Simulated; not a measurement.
# CoF6ZnCl, a composed functional: a self-consistent calculation at fixed positions

Program: an electronic-structure code (development build), plane waves with its own PAW datasets. The cell is a crystal's, with a point defect. It was generated, and needn't be a real material.

## Input

Lengths are in Å, energies in eV and positions fractional. Keys for the starting density, mixing and convergence are left out.

```yaml
crystal:
  lattice:
    - [2.732736, 4.666389, -0.025407]
    - [-2.866267, 4.743483, 0.018874]
    - [0.003549, -3.140113, 5.004574]
  atoms:
    - { symbol: Co, position: [0.003424, 0.024182, 0.030918] }
    - { symbol: F, position: [0.239465, 0.647522, 0.721297] }
    - { symbol: F, position: [0.854691, 0.278865, 0.777818] }
    - { symbol: F, position: [0.602015, 0.887765, 0.713549] }
    - { symbol: F, position: [0.727407, 0.389834, 0.289276] }
    - { symbol: F, position: [0.132853, 0.74653, 0.240882] }
    - { symbol: F, position: [0.358813, 0.165864, 0.259611] }
    - { symbol: Zn, position: [0.495362, 0.506521, 0.534365] }
    - { symbol: Cl, position: [0.747252, 0.786908, 0.12166] }
kpoints:
  mp_grid: { grid: [4, 4, 4], shift: [0.5, 0.0, 0.5] }
magnetization:
  spin_polarized: false
scf:
  occupations: { method: fermi_dirac }
  lower_state_search: "off"
hamiltonian:
  pseudopotentials: { kind: paw }
  xc: { exchange: pbe, correlation: pbe }
basis:
  ecutwfc: 420
```

## Result

- Free energy: -14367.3706 eV per cell, -1596.3745 eV per atom (its zero depends on the PAW datasets)
- Energy extrapolated to zero smearing: -14367.2331 eV per cell
- Valence electrons: 78
- k-points at the start of the run: 32
- Spin: not polarised

Electrons near each atom are the smooth valence density's integral over a sphere (radii in Å: Co 1.39, F 0.96, Zn 1.40, Cl 1.28). The spheres may overlap, only waves up to 11 Å⁻¹ are summed, and the values aren't ionic charges.

| Atom | Electrons |
|---|---|
| Co 1 | 15.91 |
| F 2 | 6.66 |
| F 3 | 6.62 |
| F 4 | 6.59 |
| F 5 | 6.61 |
| F 6 | 6.63 |
| F 7 | 6.63 |
| Zn 8 | 11.60 |
| Cl 9 | 6.07 |

Long-wave Fourier components of the smooth valence density, as its integral over the cell times exp(-iG·r), in electrons:

| h k l | d, Å | Re | Im |
|---|---|---|---|
| 0 0 1 | 5.002 | 5.17 | -4.17 |
| 0 1 0 | 4.650 | 3.58 | 2.63 |
| 1 0 0 | 4.511 | 2.94 | 3.70 |
| 1 1 -1 | 4.490 | -0.67 | -4.33 |
| 0 1 -1 | 4.061 | 27.0 | 3.40 |
| 1 0 -1 | 4.041 | 27.4 | 7.56 |
| 1 1 0 | 3.982 | 24.0 | -1.52 |
| 0 1 1 | 2.991 | 17.4 | -4.42 |
| 1 1 -2 | 2.935 | 9.64 | -0.41 |
| 1 0 1 | 2.924 | 19.4 | -2.10 |
| 1 -1 0 | 2.798 | 7.90 | 0.53 |
| 1 2 -1 | 2.769 | 8.93 | -0.43 |
| 2 1 -1 | 2.704 | 6.56 | -1.74 |
| 1 0 -2 | 2.554 | 6.29 | 0.55 |

This state isn't known to be the ground state.
